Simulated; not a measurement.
# NNi3, r2SCANh: a self-consistent calculation at fixed positions

Program: an electronic-structure code (development build), plane waves with its own PAW datasets. The cell is a known structure type with other elements put in, then strained and with its atoms displaced. It was generated, and needn't be a real material.

## Input

Lengths are in Å, energies in eV and positions fractional. Keys for the starting density, mixing and convergence are left out.

```yaml
crystal:
  lattice:
    - [3.717685, 0.039042, 0.051795]
    - [0.039042, 3.550993, 0.029194]
    - [0.051795, 0.029194, 3.684998]
  atoms:
    - { symbol: "N", position: [0.027534, 0.967465, 0.970367] }
    - { symbol: Ni, position: [0.469469, 0.937944, 0.060196], spin: 2.0 }
    - { symbol: Ni, position: [0.019735, 0.463089, 0.9975], spin: -2.0 }
    - { symbol: Ni, position: [0.045881, 0.002319, 0.489466], spin: 2.0 }
kpoints:
  mp_grid: { grid: [5, 5, 5], shift: [0, 0, 0] }
magnetization:
  spin_polarized: true
scf:
  occupations: { method: fermi_dirac }
hamiltonian:
  pseudopotentials: { kind: paw }
  xc: r2scanh
basis:
  ecutwfc: 500
```

## Result

- Free energy: -17915.1899 eV per cell, -4478.7975 eV per atom (its zero depends on the PAW datasets)
- Energy extrapolated to zero smearing: -17915.1793 eV per cell
- Valence electrons: 59
- k-points at the start of the run: 63
- Spin: collinear
- Total spin moment of the cell: about 3.0 μB

Electrons near each atom are the smooth valence density's integral over a sphere (radii in Å: N 1.02, Ni 1.38). The spheres may overlap, only waves up to 11 Å⁻¹ are summed, and the values aren't ionic charges. The spin moments are the program's own, from other spheres that don't overlap.

| Atom | Electrons | Spin moment, μB |
|---|---|---|
| N 1 | 5.55 | 0.21 |
| Ni 2 | 18.36 | 0.91 |
| Ni 3 | 18.60 | 0.89 |
| Ni 4 | 18.33 | 0.96 |

Long-wave Fourier components of the smooth valence density, as the integral over the cell of the density times exp(-iG·r), in electrons:

| h k l | d, Å | Re | Im |
|---|---|---|---|
| 1 0 0 | 3.716 | 18.1 | -9.60 |
| 0 0 1 | 3.684 | 17.5 | -5.52 |
| 0 1 0 | 3.550 | 17.4 | 2.71 |
| 1 0 1 | 2.653 | -9.33 | 3.82 |
| 1 1 0 | 2.595 | -8.06 | -12.0 |
| 1 0 -1 | 2.580 | -7.12 | -5.24 |
| 0 1 1 | 2.576 | -9.48 | -2.47 |
| 1 -1 0 | 2.540 | -9.24 | 2.31 |
| 0 1 -1 | 2.536 | -12.7 | 7.02 |
| 1 1 1 | 2.153 | -30.5 | -0.49 |
| 1 -1 1 | 2.099 | -27.9 | 11.4 |
| 1 1 -1 | 2.091 | -25.0 | -6.37 |
| 1 -1 -1 | 2.084 | -29.1 | 4.39 |
| 2 0 0 | 1.858 | 28.7 | -4.57 |

This state isn't known to be the ground state.
